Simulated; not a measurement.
# V2LuGe2, PBE: a self-consistent calculation at fixed positions

Program: an electronic-structure code (development build), plane waves with its own PAW datasets. The cell is a known structure type with other elements put in, at an estimated volume. It was generated, and needn't be a real material.

## Input

Lengths are in Å, energies in eV and positions fractional. Keys for the starting density, mixing and convergence are left out.

```yaml
crystal:
  lattice:
    - [4.118647, 0.0, 0.0]
    - [-2.059323, 3.566857, 0.0]
    - [0.0, 0.0, 6.549242]
  atoms:
    - { symbol: V, position: [0.3333, 0.6667, 0.6415] }
    - { symbol: V, position: [0.6667, 0.3333, 0.3585] }
    - { symbol: Lu, position: [0.0, 0.0, 0.0] }
    - { symbol: Ge, position: [0.3333, 0.6667, 0.25137] }
    - { symbol: Ge, position: [0.6667, 0.3333, 0.74863] }
kpoints:
  mp_grid: { grid: [5, 5, 3], shift: [0.0, 0.0, 0.0] }
magnetization:
  spin_polarized: false
scf:
  occupations: { method: fermi_dirac }
  lower_state_search: "off"
hamiltonian:
  pseudopotentials: { kind: paw }
  xc: pbe
basis:
  ecutwfc: 420
```

## Result

- Free energy: -29148.0035 eV per cell, -5829.6007 eV per atom (its zero depends on the PAW datasets)
- Energy extrapolated to zero smearing: -29147.9225 eV per cell
- Valence electrons: 79
- k-points at the start of the run: 24
- Spin: not polarised

Electrons near each atom are the smooth valence density's integral over a sphere (radii in Å: V 1.40, Lu 1.40, Ge 1.40). The spheres may overlap, only waves up to 11 Å⁻¹ are summed, and the values aren't ionic charges.

| Atom | Electrons |
|---|---|
| V 1 | 12.15 |
| V 2 | 12.15 |
| Lu 3 | 22.85 |
| Ge 4 | 13.34 |
| Ge 5 | 13.34 |

Long-wave Fourier components of the smooth valence density, as its integral over the cell times exp(-iG·r), in electrons:

| h k l | d, Å | Re | Im |
|---|---|---|---|
| 0 0 1 | 6.549 | 7.76 | 0.00 |
| 1 0 0 | 3.567 | -1.16 | 0.00 |
| 0 1 0 | 3.567 | -1.16 | 0.00 |
| 1 -1 0 | 3.567 | -1.19 | 0.00 |
| 0 0 2 | 3.275 | -5.98 | 0.00 |
| 0 1 1 | 3.132 | 28.8 | 0.00 |
| 0 1 -1 | 3.132 | 17.3 | 0.00 |
| 1 0 1 | 3.132 | 17.3 | 0.00 |
| 1 0 -1 | 3.132 | 28.8 | 0.00 |
| 1 -1 1 | 3.132 | 28.8 | 0.00 |
| 1 -1 -1 | 3.132 | 17.3 | 0.00 |
| 0 1 2 | 2.412 | 36.1 | 0.00 |
| 0 1 -2 | 2.412 | 13.3 | 0.00 |
| 1 0 2 | 2.412 | 13.3 | 0.00 |

This state isn't known to be the ground state.
